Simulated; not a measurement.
# Au6Sn6K2, a composed functional: a self-consistent calculation at fixed positions

Program: an electronic-structure code (development build), plane waves with its own PAW datasets. The cell is strained, with displaced atoms. It was generated, and needn't be a real material.

## Input

Lengths are in Å, energies in eV and positions fractional. Keys for the starting density, mixing and convergence are left out.

```yaml
crystal:
  lattice:
    - [4.500211, -0.041567, -0.057422]
    - [-0.068295, 7.465336, 0.021747]
    - [-0.1142, 0.026324, 8.942108]
  atoms:
    - { symbol: Au, position: [0.227971, 0.259795, 0.071877] }
    - { symbol: Au, position: [0.771064, 0.755614, 0.937837] }
    - { symbol: Au, position: [0.251752, 0.541673, 0.591424] }
    - { symbol: Au, position: [0.263817, 0.962229, 0.577645] }
    - { symbol: Au, position: [0.742059, 0.471483, 0.422287] }
    - { symbol: Au, position: [0.750921, 0.046299, 0.427684] }
    - { symbol: Sn, position: [0.241391, 0.254866, 0.379954] }
    - { symbol: Sn, position: [0.762786, 0.759836, 0.619386] }
    - { symbol: Sn, position: [0.238386, 0.545398, 0.886575] }
    - { symbol: Sn, position: [0.22607, 0.954866, 0.877802] }
    - { symbol: Sn, position: [0.749394, 0.454432, 0.112257] }
    - { symbol: Sn, position: [0.764309, 0.044967, 0.121955] }
    - { symbol: K, position: [0.239002, 0.747941, 0.266036] }
    - { symbol: K, position: [0.76454, 0.250436, 0.750382] }
kpoints:
  mp_grid: { grid: [4, 3, 2], shift: [0.5, 0.5, 0.0] }
magnetization:
  spin_polarized: false
scf:
  occupations: { method: fermi_dirac }
hamiltonian:
  pseudopotentials: { kind: paw }
  xc:
    exchange: { pbe: { weight: 1.0, kappa: 0.881, mu: 0.1605 } }
    correlation: { pbe: 1.0 }
basis:
  ecutwfc: 420
```

## Result

- Free energy: -117222.8444 eV per cell, -8373.0603 eV per atom (its zero depends on the PAW datasets)
- Energy extrapolated to zero smearing: -117222.7678 eV per cell
- Valence electrons: 216
- k-points at the start of the run: 12
- Spin: not polarised

Electrons near each atom are the smooth valence density's integral over a sphere (radii in Å: Au 1.40, Sn 1.40, K 1.40). The spheres may overlap, only waves up to 11 Å⁻¹ are summed, and the values aren't ionic charges.

| Atom | Electrons |
|---|---|
| Au 1 | 18.11 |
| Au 2 | 18.10 |
| Au 3 | 18.00 |
| Au 4 | 18.06 |
| Au 5 | 17.98 |
| Au 6 | 18.05 |
| Sn 7 | 12.36 |
| Sn 8 | 12.39 |
| Sn 9 | 12.42 |
| Sn 10 | 12.39 |
| Sn 11 | 12.41 |
| Sn 12 | 12.37 |
| K 13 | 7.92 |
| K 14 | 7.92 |

Long-wave Fourier components of the smooth valence density, as its integral over the cell times exp(-iG·r), in electrons:

| h k l | d, Å | Re | Im |
|---|---|---|---|
| 0 0 1 | 8.940 | -11.5 | 0.95 |
| 0 1 0 | 7.464 | -0.53 | 0.51 |
| 0 1 1 | 5.745 | -33.3 | 0.43 |
| 0 1 -1 | 5.714 | 29.0 | -1.49 |
| 1 0 0 | 4.498 | 7.71 | 0.13 |
| 0 0 2 | 4.470 | 44.6 | -1.69 |
| 1 0 -1 | 4.060 | -10.3 | -0.49 |
| 1 0 1 | 3.978 | 23.2 | 0.96 |
| 1 -1 0 | 3.884 | 12.1 | 1.79 |
| 0 1 2 | 3.844 | -1.78 | 1.23 |
| 0 1 -2 | 3.826 | 2.60 | 0.57 |
| 1 1 0 | 3.822 | -9.43 | 2.15 |
| 0 2 0 | 3.732 | 22.5 | 1.00 |
| 1 -1 -1 | 3.595 | 15.0 | 3.13 |

This state isn't known to be the ground state.
